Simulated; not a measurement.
# Li16Se8S, PBE: a self-consistent calculation at fixed positions

Program: an electronic-structure code (development build), plane waves with its own PAW datasets. The cell is a crystal's, with a point defect. It was generated, and needn't be a real material.

## Input

Lengths are in Å, energies in eV and positions fractional. Keys for the starting density, mixing and convergence are left out.

```yaml
crystal:
  lattice:
    - [-3.008011, 2.958843, -6.314553]
    - [-5.834699, 3.170849, 3.172618]
    - [5.703038, 5.920485, 0.157892]
  atoms:
    - { symbol: Li, position: [0.823538, 0.126063, 0.280079] }
    - { symbol: Li, position: [0.805936, 0.14804, 0.796652] }
    - { symbol: Li, position: [0.337451, 0.127259, 0.023055] }
    - { symbol: Li, position: [0.299589, 0.128668, 0.53858] }
    - { symbol: Li, position: [0.064672, 0.610339, 0.380531] }
    - { symbol: Li, position: [0.05239, 0.619071, 0.886668] }
    - { symbol: Li, position: [0.568052, 0.621271, 0.647514] }
    - { symbol: Li, position: [0.565858, 0.62943, 0.147751] }
    - { symbol: Li, position: [0.430216, 0.373522, 0.857978] }
    - { symbol: Li, position: [0.427285, 0.391803, 0.353314] }
    - { symbol: Li, position: [0.936854, 0.346687, 0.092247] }
    - { symbol: Li, position: [0.923029, 0.391976, 0.589053] }
    - { symbol: Li, position: [0.700289, 0.883561, 0.491882] }
    - { symbol: Li, position: [0.686743, 0.884277, 0.957607] }
    - { symbol: Li, position: [0.168958, 0.885888, 0.240237] }
    - { symbol: Li, position: [0.18545, 0.889051, 0.732151] }
    - { symbol: Se, position: [0.007727, 0.027736, 0.995374] }
    - { symbol: Se, position: [0.998465, 0.98829, 0.494491] }
    - { symbol: Se, position: [0.517581, 0.987227, 0.743055] }
    - { symbol: Se, position: [0.482528, 0.993887, 0.259532] }
    - { symbol: Se, position: [0.239742, 0.507364, 0.123483] }
    - { symbol: Se, position: [0.241736, 0.477105, 0.642748] }
    - { symbol: Se, position: [0.747337, 0.480608, 0.377791] }
    - { symbol: Se, position: [0.747067, 0.506339, 0.858284] }
    - { symbol: S, position: [0.907429, 0.795765, 0.170376] }
kpoints:
  mp_grid: { grid: [3, 3, 3], shift: [0.0, 0.5, 0.0] }
magnetization:
  spin_polarized: false
scf:
  occupations: { method: fermi_dirac, width: 0.0325 }
  lower_state_search: "off"
hamiltonian:
  pseudopotentials: { kind: paw }
  xc: pbe
total_charge: 2
basis:
  ecutwfc: 420
```

## Result

- Free energy: -47964.5003 eV per cell, -1918.5800 eV per atom (its zero depends on the PAW datasets)
- Energy extrapolated to zero smearing: -47964.4814 eV per cell
- Valence electrons: 180
- k-points at the start of the run: 14
- Spin: not polarised

Electrons near each atom are the smooth valence density's integral over a sphere (radii in Å: Li 1.40, Se 1.40, S 1.32). The spheres may overlap, only waves up to 11 Å⁻¹ are summed, and the values aren't ionic charges.

| Atom | Electrons |
|---|---|
| Li 1 | 2.87 |
| Li 2 | 2.77 |
| Li 3 | 2.68 |
| Li 4 | 2.77 |
| Li 5 | 2.75 |
| Li 6 | 2.83 |
| Li 7 | 2.78 |
| Li 8 | 2.62 |
| Li 9 | 2.74 |
| Li 10 | 2.64 |
| Li 11 | 2.82 |
| Li 12 | 2.87 |
| Li 13 | 2.76 |
| Li 14 | 2.79 |
| Li 15 | 3.08 |
| Li 16 | 2.64 |
| Se 17 | 15.01 |
| Se 18 | 15.02 |
| Se 19 | 15.09 |
| Se 20 | 14.97 |
| Se 21 | 15.03 |
| Se 22 | 15.06 |
| Se 23 | 15.06 |
| Se 24 | 15.04 |
| S 25 | 5.10 |

Long-wave Fourier components of the smooth valence density, as its integral over the cell times exp(-iG·r), in electrons:

| h k l | d, Å | Re | Im |
|---|---|---|---|
| 0 0 1 | 7.997 | 1.07 | -1.68 |
| 1 0 0 | 7.535 | 6.05 | 2.82 |
| 0 1 0 | 7.104 | 1.16 | 1.57 |
| 0 1 -1 | 6.054 | -4.53 | 4.70 |
| 1 0 1 | 5.537 | 1.51 | -6.19 |
| 1 1 0 | 5.524 | -3.17 | 0.63 |
| 1 0 -1 | 5.433 | 4.17 | 2.62 |
| 1 1 -1 | 4.946 | -1.32 | 4.70 |
| 1 -1 0 | 4.875 | 2.66 | -0.16 |
| 0 1 1 | 4.788 | 2.87 | -2.15 |
| 1 -1 1 | 4.521 | -3.27 | 4.44 |
| 1 1 1 | 4.228 | 1.99 | -2.98 |
| 0 0 2 | 3.999 | -6.96 | 0.24 |
| 0 1 -2 | 3.892 | 1.15 | -6.51 |

This state isn't known to be the ground state.
